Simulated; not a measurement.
# O6ErMoBa2, PBE +U: a self-consistent calculation at fixed positions

Program: an electronic-structure code (development build), plane waves with its own PAW datasets. The cell is a known structure type with other elements put in, at an estimated volume. It was generated, and needn't be a real material.

## Input

Lengths are in Å, energies in eV and positions fractional. Keys for the starting density, mixing and convergence are left out.

```yaml
crystal:
  lattice:
    - [0.0, 5.85831386, 0.0]
    - [5.85831386, 0.0, 0.0]
    - [2.92915743, 2.92915743, -4.15470287]
  symmetry: { detect: false, time_reversal: true }
  atoms:
    - { symbol: O, position: [0.278, 0.242, 0.0] }
    - { symbol: O, position: [0.242, 0.722, 0.0] }
    - { symbol: O, position: [0.722, 0.758, 0.0] }
    - { symbol: O, position: [0.758, 0.278, 0.0] }
    - { symbol: Er, position: [0.5, 0.5, 0.0], spin: 3.0 }
    - { symbol: O, position: [0.269, 0.269, 0.462] }
    - { symbol: O, position: [0.731, 0.731, 0.538] }
    - { symbol: Mo, position: [0.0, 0.0, 0.0], spin: 2.0 }
    - { symbol: Ba, position: [0.75, 0.25, 0.5] }
    - { symbol: Ba, position: [0.25, 0.75, 0.5] }
kpoints:
  mp_grid: { grid: [4, 4, 4], shift: [0.0, 0.0, 0.5] }
magnetization:
  spin_polarized: true
scf:
  occupations: { method: fermi_dirac }
  lower_state_search: standard
hamiltonian:
  pseudopotentials: { kind: paw }
  xc: pbe
  hubbard:
    projectors: all-electron-ortho-atomic
    sites:
      - { species: Er, l: f, u_eff: 4.3 }
      - { species: Mo, l: d, u_eff: 1.48 }
      - { species: O, l: p, u_eff: 0.0 }
    v: [{ species: [Er, O], l: [f, p], v: 0.32, r_cut: 2.303 }]
basis:
  ecutwfc: 420
```

## Result

- Free energy: -32352.0977 eV per cell, -3235.2098 eV per atom (its zero depends on the PAW datasets)
- Energy extrapolated to zero smearing: -32352.0451 eV per cell
- Valence electrons: 92
- k-points at the start of the run: 32
- Spin: collinear
- Total spin moment of the cell: about 4.0 μB

Electrons near each atom are the smooth valence density's integral over a sphere (radii in Å: O 0.95, Er 1.40, Mo 1.40, Ba 1.40). The spheres may overlap, only waves up to 11 Å⁻¹ are summed, and the values aren't ionic charges. The spin moments are the program's own, from other spheres that don't overlap.

| Atom | Electrons | Spin moment, μB |
|---|---|---|
| O 1 | 5.70 | -0.03 |
| O 2 | 5.70 | -0.03 |
| O 3 | 5.70 | -0.03 |
| O 4 | 5.70 | -0.03 |
| Er 5 | 21.48 | 2.87 |
| O 6 | 5.72 | -0.02 |
| O 7 | 5.72 | -0.02 |
| Mo 8 | 12.34 | 0.80 |
| Ba 9 | 7.39 | 0.00 |
| Ba 10 | 7.39 | 0.00 |

Long-wave Fourier components of the smooth valence density, as the integral over the cell of the density times exp(-iG·r), in electrons:

| h k l | d, Å | Re | Im |
|---|---|---|---|
| 0 1 1 | 4.788 | -10.2 | 0.00 |
| 1 0 1 | 4.788 | -10.2 | 0.00 |
| 0 1 0 | 4.788 | -10.2 | 0.00 |
| 1 0 0 | 4.788 | -10.2 | 0.00 |
| 0 0 1 | 4.155 | 26.8 | 0.00 |
| 1 -1 0 | 4.143 | 26.4 | 0.00 |
| 1 1 1 | 4.143 | 26.4 | 0.00 |
| 1 1 2 | 2.933 | 19.3 | 0.00 |
| 1 -1 1 | 2.933 | 19.3 | 0.00 |
| 1 -1 -1 | 2.933 | 19.3 | 0.00 |
| 1 1 0 | 2.933 | 19.3 | 0.00 |
| 0 2 1 | 2.929 | 19.8 | 0.00 |
| 2 0 1 | 2.929 | 19.9 | 0.00 |
| 0 1 2 | 2.504 | -4.76 | 0.00 |

A later search on this cell and these settings reached a lower state, so the state above isn't the ground state. An open f shell has many self-consistent states, and a run often ends in a higher one.
